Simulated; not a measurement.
# Fe2Mn2As2, a composed functional: a self-consistent calculation at fixed positions

Program: an electronic-structure code (development build), plane waves with its own PAW datasets. The cell is a crystal's, with a point defect. It was generated, and needn't be a real material.

## Input

Lengths are in Å, energies in eV and positions fractional. Keys for the starting density, mixing and convergence are left out.

```yaml
crystal:
  lattice:
    - [3.76762, -0.104965, -0.029458]
    - [-0.104965, 3.712601, -0.01903]
    - [-0.047181, -0.030478, 5.875003]
  atoms:
    - { symbol: Fe, position: [0.959371, 0.002204, 0.012284] }
    - { symbol: Mn, position: [0.464193, 0.490326, 0.977213] }
    - { symbol: As, position: [0.954575, 0.470213, 0.725614] }
    - { symbol: As, position: [0.565473, 0.034602, 0.244812] }
    - { symbol: Fe, position: [0.937532, 0.607793, 0.307768] }
    - { symbol: Mn, position: [0.443196, 0.04724, 0.654253] }
kpoints:
  mp_grid: { grid: [5, 5, 3], shift: [0.0, 0.0, 0.0] }
magnetization:
  spin_polarized: false
scf:
  occupations: { method: fermi_dirac }
  lower_state_search: "off"
hamiltonian:
  pseudopotentials: { kind: paw }
  xc:
    exchange: { pbe: { weight: 1.0, kappa: 0.591, mu: 0.255 } }
    correlation: pbesol
basis:
  ecutwfc: 420
```

## Result

- Free energy: -26556.2152 eV per cell, -4426.0359 eV per atom (its zero depends on the PAW datasets)
- Energy extrapolated to zero smearing: -26556.0229 eV per cell
- Valence electrons: 92
- k-points at the start of the run: 38
- Spin: not polarised

Electrons near each atom are the smooth valence density's integral over a sphere (radii in Å: Fe 1.40, Mn 1.40, As 1.40). The spheres may overlap, only waves up to 11 Å⁻¹ are summed, and the values aren't ionic charges.

| Atom | Electrons |
|---|---|
| Fe 1 | 16.45 |
| Mn 2 | 15.03 |
| As 3 | 14.50 |
| As 4 | 14.92 |
| Fe 5 | 15.94 |
| Mn 6 | 14.53 |

Long-wave Fourier components of the smooth valence density, as its integral over the cell times exp(-iG·r), in electrons:

| h k l | d, Å | Re | Im |
|---|---|---|---|
| 0 0 1 | 5.874 | 13.5 | -1.82 |
| 1 0 0 | 3.763 | 2.23 | 9.24 |
| 0 1 0 | 3.708 | 2.26 | -0.90 |
| 1 0 -1 | 3.192 | -8.25 | 2.39 |
| 0 1 -1 | 3.151 | -8.83 | 4.18 |
| 1 0 1 | 3.145 | 10.2 | -0.73 |
| 0 1 1 | 3.120 | 9.74 | -7.00 |
| 0 0 2 | 2.937 | -10.4 | -4.55 |
| 1 -1 0 | 2.719 | -11.3 | -10.1 |
| 1 1 0 | 2.570 | -15.5 | 8.78 |
| 1 -1 -1 | 2.471 | 26.6 | 11.6 |
| 1 -1 1 | 2.464 | 24.1 | 9.62 |
| 1 1 -1 | 2.371 | 15.4 | 3.46 |
| 1 1 1 | 2.338 | 38.1 | 6.24 |

This state isn't known to be the ground state.
